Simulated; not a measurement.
# DyNi3B2, r2SCAN: a self-consistent calculation at fixed positions

Program: an electronic-structure code (development build), plane waves with its own PAW datasets. The cell is a known structure type with other elements put in, at an estimated volume. It was generated, and needn't be a real material.

## Input

Lengths are in Å, energies in eV and positions fractional. Keys for the starting density, mixing and convergence are left out.

```yaml
crystal:
  lattice:
    - [5.283101, 0.0, 0.0]
    - [-2.64155, 4.5753, 0.0]
    - [0.0, 0.0, 2.900167]
  atoms:
    - { symbol: Dy, position: [0.0, 0.0, 0.0] }
    - { symbol: Ni, position: [0.5, 0.0, 0.5] }
    - { symbol: Ni, position: [0.5, 0.5, 0.5] }
    - { symbol: Ni, position: [0.0, 0.5, 0.5] }
    - { symbol: B, position: [0.3333, 0.6667, 0.0] }
    - { symbol: B, position: [0.6666, 0.3333, 0.0] }
kpoints:
  mp_grid: { grid: [4, 4, 6], shift: [0.0, 0.0, 0.5] }
magnetization:
  spin_polarized: false
scf:
  occupations: { method: fermi_dirac }
  lower_state_search: standard
hamiltonian:
  pseudopotentials: { kind: paw }
  xc: r2scan
basis:
  ecutwfc: 500
```

## Result

- Free energy: -28464.7938 eV per cell, -4744.1323 eV per atom (its zero depends on the PAW datasets)
- Energy extrapolated to zero smearing: -28464.6200 eV per cell
- Valence electrons: 80
- k-points at the start of the run: 21
- Spin: not polarised

Electrons near each atom are the smooth valence density's integral over a sphere (radii in Å: Dy 1.40, Ni 1.38, B 1.15). The spheres may overlap, only waves up to 11 Å⁻¹ are summed, and the values aren't ionic charges.

| Atom | Electrons |
|---|---|
| Dy 1 | 18.01 |
| Ni 2 | 18.14 |
| Ni 3 | 18.14 |
| Ni 4 | 18.14 |
| B 5 | 2.90 |
| B 6 | 2.90 |

Long-wave Fourier components of the smooth valence density, as its integral over the cell times exp(-iG·r), in electrons:

| h k l | d, Å | Re | Im |
|---|---|---|---|
| 0 1 0 | 4.575 | -2.05 | 0.00 |
| 1 -1 0 | 4.575 | -2.05 | 0.00 |
| 1 0 0 | 4.575 | -2.05 | 0.00 |
| 0 0 1 | 2.900 | -25.3 | 0.00 |
| 1 -2 0 | 2.642 | 0.73 | 0.00 |
| 1 1 0 | 2.642 | 0.73 | 0.00 |
| 2 -1 0 | 2.642 | 0.73 | 0.00 |
| 0 1 1 | 2.450 | 22.0 | 0.00 |
| 0 1 -1 | 2.450 | 22.0 | 0.00 |
| 1 -1 1 | 2.450 | 22.0 | 0.00 |
| 1 -1 -1 | 2.450 | 22.0 | 0.00 |
| 1 0 1 | 2.450 | 22.0 | 0.00 |
| 1 0 -1 | 2.450 | 22.0 | 0.00 |
| 0 2 0 | 2.288 | 44.1 | 0.00 |

This state isn't known to be the ground state.
